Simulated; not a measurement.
# Sr2In4As4, PBE: a self-consistent calculation at fixed positions

Program: an electronic-structure code (development build), plane waves with its own PAW datasets. The cell is a known structure type with other elements put in, then strained and with its atoms displaced. It was generated, and needn't be a real material.

## Input

Lengths are in Å, energies in eV and positions fractional. Keys for the starting density, mixing and convergence are left out.

```yaml
crystal:
  lattice:
    - [2.090799, 3.626732, 0.042398]
    - [-2.038266, 3.596402, -0.03304]
    - [0.328169, 0.023504, 18.348956]
  atoms:
    - { symbol: Sr, position: [0.008055, 0.012389, 0.491493] }
    - { symbol: Sr, position: [0.983068, 0.963674, 0.004961] }
    - { symbol: In, position: [0.653167, 0.676045, 0.336176] }
    - { symbol: In, position: [0.261084, 0.401171, 0.824025] }
    - { symbol: In, position: [0.658154, 0.711259, 0.183001] }
    - { symbol: In, position: [0.297633, 0.316057, 0.676698] }
    - { symbol: As, position: [0.342738, 0.369588, 0.386212] }
    - { symbol: As, position: [0.645574, 0.667509, 0.891453] }
    - { symbol: As, position: [0.314204, 0.35639, 0.11171] }
    - { symbol: As, position: [0.710419, 0.613494, 0.621812] }
kpoints:
  mp_grid: { grid: [5, 5, 1], shift: [0.5, 0.5, 0.5] }
magnetization:
  spin_polarized: false
scf:
  occupations: { method: fermi_dirac }
  lower_state_search: "off"
hamiltonian:
  pseudopotentials: { kind: paw }
  xc: pbe
basis:
  ecutwfc: 420
```

## Result

- Free energy: -48908.9900 eV per cell, -4890.8990 eV per atom (its zero depends on the PAW datasets)
- Energy extrapolated to zero smearing: -48908.9852 eV per cell
- Valence electrons: 132
- k-points at the start of the run: 13
- Spin: not polarised

Electrons near each atom are the smooth valence density's integral over a sphere (radii in Å: Sr 1.40, In 1.40, As 1.40). The spheres may overlap, only waves up to 11 Å⁻¹ are summed, and the values aren't ionic charges.

| Atom | Electrons |
|---|---|
| Sr 1 | 8.06 |
| Sr 2 | 8.07 |
| In 3 | 11.64 |
| In 4 | 11.53 |
| In 5 | 11.46 |
| In 6 | 11.63 |
| As 7 | 14.34 |
| As 8 | 14.17 |
| As 9 | 14.16 |
| As 10 | 14.23 |

Long-wave Fourier components of the smooth valence density, as the integral over the cell of the density times exp(-iG·r), in electrons:

| h k l | d, Å | Re | Im |
|---|---|---|---|
| 0 0 1 | 18.340 | -0.33 | -0.22 |
| 0 0 2 | 9.170 | -2.59 | 1.84 |
| 0 0 3 | 6.113 | 3.72 | -4.03 |
| 0 0 4 | 4.585 | -46.5 | 5.69 |
| 0 0 5 | 3.668 | 1.37 | -3.20 |
| 1 1 0 | 3.611 | -28.0 | 0.64 |
| 1 0 0 | 3.606 | -22.2 | -2.13 |
| 0 1 0 | 3.561 | -34.3 | 4.05 |
| 1 0 1 | 3.560 | 1.23 | 4.10 |
| 1 1 1 | 3.545 | 1.61 | 0.62 |
| 1 1 -1 | 3.542 | -4.59 | 5.51 |
| 1 0 -1 | 3.516 | -2.31 | -7.61 |
| 0 1 -1 | 3.515 | -1.77 | 8.54 |
| 0 1 1 | 3.476 | 5.24 | -0.37 |

This state isn't known to be the ground state.
